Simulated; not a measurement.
# FeTl, a composed functional: a self-consistent calculation at fixed positions

Program: an electronic-structure code (development build), plane waves with its own PAW datasets. The cell is a known structure type with other elements put in, at an estimated volume. It was generated, and needn't be a real material.

## Input

Lengths are in Å, energies in eV and positions fractional. Keys for the starting density, mixing and convergence are left out.

```yaml
crystal:
  lattice:
    - [0.0, 2.779996, 2.779996]
    - [2.779996, 0.0, 2.779996]
    - [2.779996, 2.779996, 0.0]
  atoms:
    - { symbol: Fe, position: [0.0, 0.0, 0.0] }
    - { symbol: Tl, position: [0.5, 0.5, 0.5] }
kpoints:
  mp_grid: { grid: [6, 6, 6], shift: [0.0, 0.0, 0.0] }
magnetization:
  spin_polarized: false
scf:
  occupations: { method: gaussian, width: 0.2954 }
  lower_state_search: "off"
hamiltonian:
  pseudopotentials: { kind: paw }
  xc:
    exchange: { pbe: { weight: 1.0, kappa: 1.055, mu: 0.2377 } }
    correlation: pbe
basis:
  ecutwfc: 420
```

## Result

- Free energy: -15969.3960 eV per cell, -7984.6980 eV per atom (its zero depends on the PAW datasets)
- Energy extrapolated to zero smearing: -15969.2544 eV per cell
- Valence electrons: 29
- k-points at the start of the run: 16
- Spin: not polarised

Electrons near each atom are the smooth valence density's integral over a sphere (radii in Å: Fe 1.40, Tl 1.40). The spheres may overlap, only waves up to 11 Å⁻¹ are summed, and the values aren't ionic charges.

| Atom | Electrons |
|---|---|
| Fe 1 | 15.27 |
| Tl 2 | 11.37 |

Long-wave Fourier components of the smooth valence density, as its integral over the cell times exp(-iG·r), in electrons:

| h k l | d, Å | Re | Im |
|---|---|---|---|
| 0 0 1 | 3.210 | 4.47 | 0.00 |
| 0 1 0 | 3.210 | 4.47 | 0.00 |
| 1 0 0 | 3.210 | 4.47 | 0.00 |
| 1 1 1 | 3.210 | 4.47 | 0.00 |
| 0 1 1 | 2.780 | 17.2 | 0.00 |
| 1 0 1 | 2.780 | 17.2 | 0.00 |
| 1 1 0 | 2.780 | 17.2 | 0.00 |
| 1 2 1 | 1.966 | 12.0 | 0.00 |
| 2 1 1 | 1.966 | 12.0 | 0.00 |
| 0 1 -1 | 1.966 | 12.0 | 0.00 |
| 1 0 -1 | 1.966 | 12.0 | 0.00 |
| 1 1 2 | 1.966 | 12.0 | 0.00 |
| 1 -1 0 | 1.966 | 12.0 | 0.00 |
| 0 1 2 | 1.676 | 4.42 | 0.00 |

This state isn't known to be the ground state.
